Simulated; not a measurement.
# O6Tb2H6, PBEsol +U: a self-consistent calculation at fixed positions

Program: an electronic-structure code (development build), plane waves with its own PAW datasets. The cell is a known structure type with other elements put in, at an estimated volume. It was generated, and needn't be a real material.

## Input

Lengths are in Å, energies in eV and positions fractional. Keys for the starting density, mixing and convergence are left out.

```yaml
crystal:
  lattice:
    - [6.310115, 0.0, 0.0]
    - [-3.155058, 5.464725, 0.0]
    - [0.0, 0.0, 3.578015]
  atoms:
    - { symbol: O, position: [0.3951, 0.3112, 0.25] }
    - { symbol: O, position: [0.0839, 0.3951, 0.75] }
    - { symbol: O, position: [0.6888, 0.0839, 0.25] }
    - { symbol: O, position: [0.6049, 0.6888, 0.75] }
    - { symbol: O, position: [0.9161, 0.6049, 0.25] }
    - { symbol: O, position: [0.3112, 0.9161, 0.75] }
    - { symbol: Tb, position: [0.33333, 0.66667, 0.25] }
    - { symbol: Tb, position: [0.66666, 0.33333, 0.75] }
    - { symbol: H, position: [0.277054, 0.135931, 0.25] }
    - { symbol: H, position: [0.141123, 0.277054, 0.75] }
    - { symbol: H, position: [0.864069, 0.141123, 0.25] }
    - { symbol: H, position: [0.722946, 0.864069, 0.75] }
    - { symbol: H, position: [0.858877, 0.722946, 0.25] }
    - { symbol: H, position: [0.135931, 0.858877, 0.75] }
kpoints:
  mp_grid: { grid: [4, 4, 5], shift: [0.0, 0.0, 0.5] }
magnetization:
  spin_polarized: false
scf:
  occupations: { method: fermi_dirac, width: 0.1171 }
hamiltonian:
  pseudopotentials: { kind: paw }
  xc: pbesol
  hubbard:
    projectors: all-electron-ortho-atomic
    sites: [{ species: Tb, l: f, u_eff: 4.72 }]
basis:
  ecutwfc: 420
```

## Result

- Free energy: -23130.9066 eV per cell, -1652.2076 eV per atom (its zero depends on the PAW datasets)
- Energy extrapolated to zero smearing: -23130.9064 eV per cell
- Valence electrons: 80
- k-points at the start of the run: 42 (the crystal's symmetry wasn't imposed)
- Spin: not polarised

Electrons near each atom are the smooth valence density's integral over a sphere (radii in Å: O 0.95, Tb 1.40, H 0.66). The spheres may overlap, only waves up to 11 Å⁻¹ are summed, and the values aren't ionic charges.

| Atom | Electrons |
|---|---|
| O 1 | 5.83 |
| O 2 | 5.83 |
| O 3 | 5.83 |
| O 4 | 5.83 |
| O 5 | 5.83 |
| O 6 | 5.83 |
| Tb 7 | 16.71 |
| Tb 8 | 16.71 |
| H 9 | 1.03 |
| H 10 | 1.03 |
| H 11 | 1.03 |
| H 12 | 1.03 |
| H 13 | 1.03 |
| H 14 | 1.03 |

Eigenvalues of the Hubbard occupation matrices (for one spin):

- Tb 7 4f: 0.02 0.02 0.03 1.00 1.00 1.00 1.00
- Tb 8 4f: 0.02 0.02 0.03 1.00 1.00 1.00 1.00

Long-wave Fourier components of the smooth valence density, as its integral over the cell times exp(-iG·r), in electrons:

| h k l | d, Å | Re | Im |
|---|---|---|---|
| 0 1 0 | 5.465 | -17.5 | 0.00 |
| 1 -1 0 | 5.465 | -17.5 | 0.00 |
| 1 0 0 | 5.465 | -17.5 | 0.00 |
| 0 0 1 | 3.578 | -0.06 | 0.00 |
| 1 -2 0 | 3.155 | 12.6 | 0.00 |
| 1 1 0 | 3.155 | 12.6 | 0.00 |
| 2 -1 0 | 3.155 | 12.6 | 0.00 |
| 0 1 1 | 2.994 | 12.0 | 0.00 |
| 0 1 -1 | 2.994 | -11.9 | 0.00 |
| 1 -1 1 | 2.994 | 12.0 | 0.00 |
| 1 -1 -1 | 2.994 | -11.9 | 0.00 |
| 1 0 1 | 2.994 | -11.9 | 0.00 |
| 1 0 -1 | 2.994 | 12.0 | 0.00 |
| 0 2 0 | 2.732 | -11.9 | 0.00 |

This state isn't known to be the ground state.
